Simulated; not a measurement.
# TaS, PBE0: a self-consistent calculation at fixed positions

Program: an electronic-structure code (development build), plane waves with its own PAW datasets. The system is an isolated atom, molecule or cluster in a periodic box.

## Input

Lengths are in Å, energies in eV and positions fractional. Keys for the starting density, mixing and convergence are left out.

```yaml
crystal:
  lattice:
    - [12.692625, 0.0, 0.0]
    - [0.0, 12.692625, 0.0]
    - [0.0, 0.0, 12.692625]
  atoms:
    - { symbol: Ta, position: [0.5, 0.5, 0.380882292], spin: 1.0 }
    - { symbol: S, position: [0.5, 0.5, 0.619117708] }
kpoints:
  mp_grid: { grid: [1, 1, 1], shift: [0, 0, 0] }
magnetization:
  spin_polarized: true
scf:
  occupations: { method: fermi_dirac }
hamiltonian:
  pseudopotentials: { kind: paw }
  xc: pbe0
basis:
  ecutwfc: 420
```

## Result

- Free energy: -10824.6868 eV per cell, -5412.3434 eV per atom (its zero depends on the PAW datasets)
- Energy extrapolated to zero smearing: -10824.6868 eV per cell
- Valence electrons: 19
- k-points at the start of the run: 1
- Spin: collinear
- Total spin moment of the cell: about 3.0 μB

Electrons near each atom are the smooth valence density's integral over a sphere (radii in Å: Ta 1.40, S 1.32). The spheres may overlap, only waves up to 11 Å⁻¹ are summed, and the values aren't ionic charges. The spin moments are the program's own, from other spheres that don't overlap.

| Atom | Electrons | Spin moment, μB |
|---|---|---|
| Ta 1 | 10.75 | 2.53 |
| S 2 | 4.89 | -0.80 |

Long-wave Fourier components of the smooth valence density, as its integral over the cell times exp(-iG·r), in electrons:

| h k l | d, Å | Re | Im |
|---|---|---|---|
| 0 0 1 | 12.693 | -13.4 | -4.10 |
| 0 1 0 | 12.693 | -18.1 | 0.00 |
| 1 0 0 | 12.693 | -18.1 | 0.00 |
| 0 1 1 | 8.975 | 12.7 | 3.96 |
| 0 1 -1 | 8.975 | 12.7 | -3.96 |
| 1 0 1 | 8.975 | 12.7 | 3.96 |
| 1 0 -1 | 8.975 | 12.7 | -3.96 |
| 1 1 0 | 8.975 | 17.2 | 0.00 |
| 1 -1 0 | 8.975 | 17.3 | 0.00 |
| 1 1 1 | 7.328 | -12.1 | -3.90 |
| 1 1 -1 | 7.328 | -12.1 | 3.90 |
| 1 -1 1 | 7.328 | -12.2 | -3.78 |
| 1 -1 -1 | 7.328 | -12.2 | 3.78 |
| 0 0 2 | 6.346 | 1.32 | 5.56 |

This state isn't known to be the ground state.
